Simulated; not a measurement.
# NdN, r2SCAN: a self-consistent calculation at fixed positions

Program: an electronic-structure code (development build), plane waves with its own PAW datasets. The cell is a known structure type with other elements put in, then strained and with its atoms displaced. It was generated, and needn't be a real material.

## Input

Lengths are in Å, energies in eV and positions fractional. Keys for the starting density, mixing and convergence are left out.

```yaml
crystal:
  lattice:
    - [0.008676, 2.598234, 2.592268]
    - [2.599628, 0.004094, 2.596849]
    - [2.596408, 2.599597, 0.007314]
  atoms:
    - { symbol: Nd, position: [0.99573, 0.001562, 0.973669] }
    - { symbol: "N", position: [0.480925, 0.451878, 0.59265] }
kpoints:
  mp_grid: { grid: [6, 6, 6], shift: [0.0, 0.5, 0.5] }
magnetization:
  spin_polarized: false
scf:
  occupations: { method: fermi_dirac }
  lower_state_search: standard
hamiltonian:
  pseudopotentials: { kind: paw }
  xc: r2scan
basis:
  ecutwfc: 500
```

## Result

- Free energy: -7730.4269 eV per cell, -3865.2134 eV per atom (its zero depends on the PAW datasets)
- Energy extrapolated to zero smearing: -7730.2717 eV per cell
- Valence electrons: 19
- k-points at the start of the run: 108
- Spin: not polarised

Electrons near each atom are the smooth valence density's integral over a sphere (radii in Å: Nd 1.40, N 1.02). The spheres may overlap, only waves up to 11 Å⁻¹ are summed, and the values aren't ionic charges.

| Atom | Electrons |
|---|---|
| Nd 1 | 11.58 |
| N 2 | 4.78 |

Long-wave Fourier components of the smooth valence density, as its integral over the cell times exp(-iG·r), in electrons:

| h k l | d, Å | Re | Im |
|---|---|---|---|
| 1 1 1 | 3.003 | 2.95 | 1.76 |
| 0 1 0 | 2.997 | 3.17 | -1.12 |
| 0 0 1 | 2.991 | 3.50 | 3.03 |
| 1 0 0 | 2.989 | 3.03 | -0.25 |
| 1 0 1 | 2.597 | 7.96 | -0.39 |
| 0 1 1 | 2.594 | 8.20 | -0.05 |
| 1 1 0 | 2.591 | 8.10 | 1.37 |
| 1 2 1 | 1.837 | 4.06 | 0.66 |
| 1 1 2 | 1.837 | 3.52 | -0.32 |
| 2 1 1 | 1.835 | 4.04 | 0.44 |
| 1 -1 0 | 1.833 | 4.05 | -0.21 |
| 0 1 -1 | 1.833 | 3.43 | 0.88 |
| 1 0 -1 | 1.829 | 3.64 | 0.74 |
| 2 1 2 | 1.567 | 0.34 | 1.13 |

This state isn't known to be the ground state.
